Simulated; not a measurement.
# Bi2Ba3Cl2O5, a composed functional: a self-consistent calculation at fixed positions

Program: an electronic-structure code (development build), plane waves with its own PAW datasets. The cell is a known structure type with other elements put in, at an estimated volume. It was generated, and needn't be a real material.

## Input

Lengths are in Å, energies in eV and positions fractional. Keys for the starting density, mixing and convergence are left out.

```yaml
crystal:
  lattice:
    - [0.0, 4.417377, 0.0]
    - [4.417377, 0.0, 0.0]
    - [2.208689, 2.208689, -12.880251]
  atoms:
    - { symbol: Bi, position: [0.5828, 0.5828, 0.8344] }
    - { symbol: Bi, position: [0.4172, 0.4172, 0.1656] }
    - { symbol: Ba, position: [0.0, 0.0, 0.0] }
    - { symbol: Ba, position: [0.1643, 0.1643, 0.6714] }
    - { symbol: Ba, position: [0.8357, 0.8357, 0.3286] }
    - { symbol: Cl, position: [0.7095, 0.7095, 0.581] }
    - { symbol: Cl, position: [0.2905, 0.2905, 0.419] }
    - { symbol: O, position: [0.5, 0.5, 0.0] }
    - { symbol: O, position: [0.5907, 0.0907, 0.8186] }
    - { symbol: O, position: [0.0907, 0.5907, 0.8186] }
    - { symbol: O, position: [0.4093, 0.9093, 0.1814] }
    - { symbol: O, position: [0.9093, 0.4093, 0.1814] }
kpoints:
  mp_grid: { grid: [4, 4, 2], shift: [0.0, 0.0, 0.0] }
magnetization:
  spin_polarized: false
scf:
  occupations: { method: fermi_dirac, width: 0.0676 }
  lower_state_search: "off"
hamiltonian:
  pseudopotentials: { kind: paw }
  xc:
    exchange: { pbe: { weight: 1.0, kappa: 0.928, mu: 0.2443 } }
    correlation: lyp
basis:
  ecutwfc: 420
```

## Result

- Free energy: -47809.9448 eV per cell, -3984.1621 eV per atom (its zero depends on the PAW datasets)
- Energy extrapolated to zero smearing: -47809.9371 eV per cell
- Valence electrons: 104
- k-points at the start of the run: 14
- Spin: not polarised

Electrons near each atom are the smooth valence density's integral over a sphere (radii in Å: Bi 1.40, Ba 1.40, Cl 1.28, O 0.95). The spheres may overlap, only waves up to 11 Å⁻¹ are summed, and the values aren't ionic charges.

| Atom | Electrons |
|---|---|
| Bi 1 | 12.97 |
| Bi 2 | 12.97 |
| Ba 3 | 7.30 |
| Ba 4 | 7.33 |
| Ba 5 | 7.33 |
| Cl 6 | 6.25 |
| Cl 7 | 6.25 |
| O 8 | 5.70 |
| O 9 | 5.67 |
| O 10 | 5.67 |
| O 11 | 5.67 |
| O 12 | 5.67 |

Long-wave Fourier components of the smooth valence density, as its integral over the cell times exp(-iG·r), in electrons:

| h k l | d, Å | Re | Im |
|---|---|---|---|
| 0 0 1 | 12.880 | 19.1 | 0.00 |
| 0 0 2 | 6.440 | -16.1 | 0.00 |
| 0 1 1 | 4.354 | -14.9 | 0.00 |
| 1 0 1 | 4.354 | -14.9 | 0.00 |
| 0 1 0 | 4.354 | -14.9 | 0.00 |
| 1 0 0 | 4.354 | -14.9 | 0.00 |
| 0 0 3 | 4.293 | -20.3 | 0.00 |
| 0 1 2 | 3.928 | -3.84 | 0.00 |
| 1 0 2 | 3.928 | -3.84 | 0.00 |
| 0 1 -1 | 3.928 | -3.84 | 0.00 |
| 1 0 -1 | 3.928 | -3.84 | 0.00 |
| 0 1 3 | 3.353 | 10.0 | 0.00 |
| 1 0 3 | 3.353 | 10.0 | 0.00 |
| 0 1 -2 | 3.353 | 10.0 | 0.00 |

This state isn't known to be the ground state.
